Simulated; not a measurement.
# Ba4P6, PBE: a self-consistent calculation at fixed positions

Program: an electronic-structure code (development build), plane waves with its own PAW datasets. The cell is a known structure type with other elements put in, then strained and with its atoms displaced. It was generated, and needn't be a real material.

## Input

Lengths are in Å, energies in eV and positions fractional. Keys for the starting density, mixing and convergence are left out.

```yaml
crystal:
  lattice:
    - [-4.92458, 0.08138, 4.57842]
    - [4.918639, -0.079585, 4.572143]
    - [-0.124025, 7.262484, 4.576708]
  atoms:
    - { symbol: Ba, position: [0.740758, 0.239185, 0.512809] }
    - { symbol: Ba, position: [0.260673, 0.744199, 0.500408] }
    - { symbol: P, position: [0.117424, 0.116573, 0.137241] }
    - { symbol: P, position: [0.267144, 0.260631, 0.864795] }
    - { symbol: P, position: [0.880627, 0.893611, 0.857483] }
    - { symbol: P, position: [0.730121, 0.720666, 0.151924] }
    - { symbol: P, position: [0.854079, 0.86899, 0.291087] }
    - { symbol: P, position: [0.146661, 0.147796, 0.710701] }
    - { symbol: Ba, position: [0.712459, 0.283405, 0.002885] }
    - { symbol: Ba, position: [0.278649, 0.707258, 0.011094] }
kpoints:
  mp_grid: { grid: [3, 3, 3], shift: [0.0, 0.0, 0.5] }
magnetization:
  spin_polarized: false
scf:
  occupations: { method: fermi_dirac }
  lower_state_search: "off"
hamiltonian:
  pseudopotentials: { kind: paw }
  xc: pbe
basis:
  ecutwfc: 420
```

## Result

- Free energy: -28337.1124 eV per cell, -2833.7112 eV per atom (its zero depends on the PAW datasets)
- Energy extrapolated to zero smearing: -28336.9644 eV per cell
- Valence electrons: 70
- k-points at the start of the run: 14
- Spin: not polarised

Electrons near each atom are the smooth valence density's integral over a sphere (radii in Å: Ba 1.40, P 1.39). The spheres may overlap, only waves up to 11 Å⁻¹ are summed, and the values aren't ionic charges.

| Atom | Electrons |
|---|---|
| Ba 1 | 7.34 |
| Ba 2 | 7.34 |
| P 3 | 5.18 |
| P 4 | 5.03 |
| P 5 | 4.93 |
| P 6 | 4.78 |
| P 7 | 4.95 |
| P 8 | 4.95 |
| Ba 9 | 7.35 |
| Ba 10 | 7.35 |

Long-wave Fourier components of the smooth valence density, as its integral over the cell times exp(-iG·r), in electrons:

| h k l | d, Å | Re | Im |
|---|---|---|---|
| 0 0 1 | 7.259 | 8.48 | -0.21 |
| 1 0 1 | 6.141 | 7.04 | -0.25 |
| 0 1 0 | 6.133 | 6.91 | -0.60 |
| 1 0 0 | 6.035 | 5.73 | -0.06 |
| 0 1 1 | 6.030 | 7.29 | -0.16 |
| 1 -1 0 | 4.920 | -3.31 | 1.02 |
| 1 1 1 | 4.575 | -3.22 | -0.35 |
| 1 -1 1 | 4.136 | 6.92 | -0.85 |
| 1 -1 -1 | 4.011 | 6.48 | -0.57 |
| 1 0 2 | 3.967 | -6.62 | -0.52 |
| 0 1 -1 | 3.964 | -7.59 | -0.85 |
| 1 0 -1 | 3.882 | -5.07 | -0.45 |
| 0 1 2 | 3.881 | -6.39 | 0.17 |
| 1 1 2 | 3.871 | 12.5 | -0.57 |

This state isn't known to be the ground state.
